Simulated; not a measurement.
# In4Sr2As4, PBE: a self-consistent calculation at fixed positions

Program: an electronic-structure code (development build), plane waves with its own PAW datasets. The cell is strained, with displaced atoms. It was generated, and needn't be a real material.

## Input

Lengths are in Å, energies in eV and positions fractional. Keys for the starting density, mixing and convergence are left out.

```yaml
crystal:
  lattice:
    - [2.155786, 3.775643, -0.02118]
    - [-2.144728, 3.769259, -0.062617]
    - [0.177732, -0.207514, 18.542067]
  atoms:
    - { symbol: In, position: [0.27089, 0.342174, 0.168753] }
    - { symbol: In, position: [0.55336, 0.78112, 0.68287] }
    - { symbol: In, position: [0.393748, 0.329866, 0.331211] }
    - { symbol: In, position: [0.650051, 0.649956, 0.812237] }
    - { symbol: Sr, position: [0.032466, 0.051921, 0.995077] }
    - { symbol: Sr, position: [0.909688, 0.027486, 0.510295] }
    - { symbol: As, position: [0.344203, 0.334639, 0.611887] }
    - { symbol: As, position: [0.656707, 0.70753, 0.094808] }
    - { symbol: As, position: [0.401598, 0.337124, 0.86592] }
    - { symbol: As, position: [0.597288, 0.688673, 0.389618] }
kpoints:
  mp_grid: { grid: [5, 5, 1], shift: [0.5, 0.0, 0.0] }
magnetization:
  spin_polarized: false
scf:
  occupations: { method: fermi_dirac }
  lower_state_search: "off"
hamiltonian:
  pseudopotentials: { kind: paw }
  xc: pbe
basis:
  ecutwfc: 420
```

## Result

- Free energy: -48908.0182 eV per cell, -4890.8018 eV per atom (its zero depends on the PAW datasets)
- Energy extrapolated to zero smearing: -48908.0070 eV per cell
- Valence electrons: 132
- k-points at the start of the run: 13
- Spin: not polarised

Electrons near each atom are the smooth valence density's integral over a sphere (radii in Å: In 1.40, Sr 1.40, As 1.40). The spheres may overlap, only waves up to 11 Å⁻¹ are summed, and the values aren't ionic charges.

| Atom | Electrons |
|---|---|
| In 1 | 11.37 |
| In 2 | 11.58 |
| In 3 | 11.48 |
| In 4 | 11.67 |
| Sr 5 | 8.01 |
| Sr 6 | 8.04 |
| As 7 | 14.15 |
| As 8 | 14.09 |
| As 9 | 14.15 |
| As 10 | 14.15 |

Long-wave Fourier components of the smooth valence density, as the integral over the cell of the density times exp(-iG·r), in electrons:

| h k l | d, Å | Re | Im |
|---|---|---|---|
| 0 0 1 | 18.536 | -0.91 | 4.95 |
| 0 0 2 | 9.268 | -2.87 | -0.27 |
| 0 0 3 | 6.179 | 0.05 | -10.1 |
| 0 0 4 | 4.634 | -41.6 | -12.0 |
| 1 1 0 | 3.772 | -21.3 | -0.24 |
| 1 0 0 | 3.741 | -42.9 | -2.26 |
| 0 1 0 | 3.730 | -20.8 | -0.12 |
| 1 1 -1 | 3.712 | -3.24 | -8.45 |
| 0 0 5 | 3.707 | 5.55 | -2.86 |
| 1 1 1 | 3.680 | -2.98 | -2.32 |
| 0 1 -1 | 3.677 | -0.95 | -0.89 |
| 1 0 1 | 3.671 | 4.30 | -4.98 |
| 1 0 -1 | 3.663 | 6.86 | 7.81 |
| 0 1 1 | 3.638 | -2.81 | 1.96 |

This state isn't known to be the ground state.
